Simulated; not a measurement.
# As2Li2O6, r2SCAN: a self-consistent calculation at fixed positions

Program: an electronic-structure code (development build), plane waves with its own PAW datasets. The cell is a known structure type with other elements put in, at an estimated volume, with no exact symmetry. It was generated, and needn't be a real material.

## Input

Lengths are in Å, energies in eV and positions fractional. Keys for the starting density, mixing and convergence are left out.

```yaml
crystal:
  lattice:
    - [2.33534004, 4.03028307, -0.01729807]
    - [-2.31244735, 4.0170658, -0.009614]
    - [-0.0152007, -2.69775732, 4.58703313]
  atoms:
    - { symbol: As, position: [0.323872, 0.341542, 0.004771] }
    - { symbol: As, position: [0.674592, 0.650665, 0.983327] }
    - { symbol: Li, position: [0.122029, 0.13149, 0.407895] }
    - { symbol: Li, position: [0.878387, 0.852733, 0.573127] }
    - { symbol: O, position: [0.277836, 0.561666, 0.788853] }
    - { symbol: O, position: [0.920677, 0.296777, 0.766711] }
    - { symbol: O, position: [0.530858, 0.947908, 0.766009] }
    - { symbol: O, position: [0.721172, 0.420432, 0.217216] }
    - { symbol: O, position: [0.080519, 0.69319, 0.210737] }
    - { symbol: O, position: [0.444644, 0.070366, 0.210117] }
kpoints:
  mp_grid: { grid: [5, 5, 4], shift: [0.5, 0.5, 0.0] }
magnetization:
  spin_polarized: false
scf:
  occupations: { method: fermi_dirac }
  lower_state_search: "off"
hamiltonian:
  pseudopotentials: { kind: paw }
  xc: r2scan
basis:
  ecutwfc: 500
```

## Result

- Free energy: -13551.3649 eV per cell, -1355.1365 eV per atom (its zero depends on the PAW datasets)
- Energy extrapolated to zero smearing: -13551.3649 eV per cell
- Valence electrons: 72
- k-points at the start of the run: 51
- Spin: not polarised

Electrons near each atom are the smooth valence density's integral over a sphere (radii in Å: As 1.40, Li 1.40, O 0.95). The spheres may overlap, only waves up to 11 Å⁻¹ are summed, and the values aren't ionic charges.

| Atom | Electrons |
|---|---|
| As 1 | 17.61 |
| As 2 | 16.65 |
| Li 3 | 3.89 |
| Li 4 | 3.64 |
| O 5 | 5.96 |
| O 6 | 5.98 |
| O 7 | 5.90 |
| O 8 | 5.89 |
| O 9 | 6.02 |
| O 10 | 5.93 |

Long-wave Fourier components of the smooth valence density, as the integral over the cell of the density times exp(-iG·r), in electrons:

| h k l | d, Å | Re | Im |
|---|---|---|---|
| 0 0 1 | 4.578 | 26.1 | 0.90 |
| 1 1 -1 | 3.868 | -12.7 | 1.40 |
| 1 0 0 | 3.865 | -9.71 | -0.84 |
| 0 1 0 | 3.853 | -12.8 | -1.35 |
| 1 0 -1 | 3.488 | -12.1 | -0.33 |
| 0 1 -1 | 3.467 | -13.8 | -0.01 |
| 1 1 0 | 3.462 | -12.7 | -0.13 |
| 1 1 -2 | 2.620 | -12.0 | 0.08 |
| 0 1 1 | 2.609 | -13.9 | -0.53 |
| 1 0 1 | 2.607 | -11.0 | -1.43 |
| 2 1 -1 | 2.329 | 10.8 | -0.19 |
| 1 -1 0 | 2.324 | 6.27 | -0.98 |
| 1 2 -1 | 2.317 | 9.95 | 0.25 |
| 0 0 2 | 2.289 | -2.21 | -0.32 |

This state isn't known to be the ground state.
